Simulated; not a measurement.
# O8Fe4Na4, PBE +U: a self-consistent calculation at fixed positions

Program: an electronic-structure code (development build), plane waves with its own PAW datasets. The cell is a known structure type with other elements put in, at an estimated volume. It was generated, and needn't be a real material.

## Input

Lengths are in Å, energies in eV and positions fractional. Keys for the starting density, mixing and convergence are left out.

```yaml
crystal:
  lattice:
    - [5.02193332, -7.64771602, 0.0]
    - [1.67397777, -7.64771602, -3.64038611]
    - [3.34795554, 0.0, -3.64038611]
  atoms:
    - { symbol: O, position: [0.154, 0.962, 0.788] }
    - { symbol: O, position: [0.654, 0.462, 0.288] }
    - { symbol: O, position: [0.346, 0.538, 0.712] }
    - { symbol: O, position: [0.846, 0.038, 0.212] }
    - { symbol: O, position: [0.0345, 0.6035, 0.1465] }
    - { symbol: O, position: [0.5345, 0.1035, 0.6465] }
    - { symbol: O, position: [0.4655, 0.8965, 0.3535] }
    - { symbol: O, position: [0.9655, 0.3965, 0.8535] }
    - { symbol: Fe, position: [0.094, 0.782, 0.968], spin: 4.0 }
    - { symbol: Fe, position: [0.594, 0.282, 0.468], spin: -4.0 }
    - { symbol: Fe, position: [0.406, 0.718, 0.532], spin: 4.0 }
    - { symbol: Fe, position: [0.906, 0.218, 0.032], spin: -4.0 }
    - { symbol: Na, position: [0.465, 0.895, 0.855] }
    - { symbol: Na, position: [0.965, 0.395, 0.355] }
    - { symbol: Na, position: [0.035, 0.605, 0.645] }
    - { symbol: Na, position: [0.535, 0.105, 0.145] }
kpoints:
  mp_grid: { grid: [4, 4, 4], shift: [0.0, 0.5, 0.5] }
magnetization:
  spin_polarized: true
scf:
  occupations: { method: fermi_dirac, width: 0.066 }
hamiltonian:
  pseudopotentials: { kind: paw }
  xc: pbe
  hubbard:
    projectors: all-electron-ortho-atomic
    sites: [{ species: Fe, l: d, u_eff: 2.33 }]
basis:
  ecutwfc: 420
```

## Result

- Free energy: -28401.7978 eV per cell, -1775.1124 eV per atom (its zero depends on the PAW datasets)
- Energy extrapolated to zero smearing: -28401.7978 eV per cell
- Valence electrons: 148
- k-points at the start of the run: 32
- Spin: collinear
- Total spin moment of the cell: about 0.0 μB

Electrons near each atom are the smooth valence density's integral over a sphere (radii in Å: O 0.95, Fe 1.40, Na 1.40). The spheres may overlap, only waves up to 11 Å⁻¹ are summed, and the values aren't ionic charges. The spin moments are the program's own, from other spheres that don't overlap.

| Atom | Electrons | Spin moment, μB |
|---|---|---|
| O 1 | 5.83 | 0.03 |
| O 2 | 5.83 | -0.03 |
| O 3 | 5.83 | 0.03 |
| O 4 | 5.83 | -0.03 |
| O 5 | 5.61 | 0.16 |
| O 6 | 5.61 | -0.16 |
| O 7 | 5.61 | 0.16 |
| O 8 | 5.61 | -0.16 |
| Fe 9 | 16.95 | 2.31 |
| Fe 10 | 16.95 | -2.31 |
| Fe 11 | 16.95 | 2.31 |
| Fe 12 | 16.95 | -2.31 |
| Na 13 | 8.51 | 0.00 |
| Na 14 | 8.51 | 0.00 |
| Na 15 | 8.51 | 0.00 |
| Na 16 | 8.51 | 0.00 |

Long-wave Fourier components of the smooth valence density, as its integral over the cell times exp(-iG·r), in electrons:

| h k l | d, Å | Re | Im |
|---|---|---|---|
| 1 1 0 | 7.648 | 23.0 | 0.00 |
| 2 2 0 | 3.824 | -5.93 | 0.00 |
| 1 2 1 | 3.287 | -14.0 | 0.00 |
| 1 0 -1 | 3.287 | 14.0 | 0.00 |
| 2 1 1 | 3.271 | 57.1 | 0.00 |
| 1 0 1 | 3.271 | 57.1 | 0.00 |
| 3 2 1 | 2.799 | 33.2 | 0.00 |
| 0 1 -1 | 2.799 | 33.2 | 0.00 |
| 2 3 1 | 2.637 | -34.3 | 0.00 |
| 2 1 -1 | 2.637 | 34.3 | 0.00 |
| 3 3 0 | 2.549 | -2.01 | 0.00 |
| 2 0 0 | 2.433 | 45.1 | 0.00 |
| 1 -1 0 | 2.433 | -45.1 | 0.00 |
| 2 2 2 | 2.433 | -45.1 | 0.00 |

This state isn't known to be the ground state.
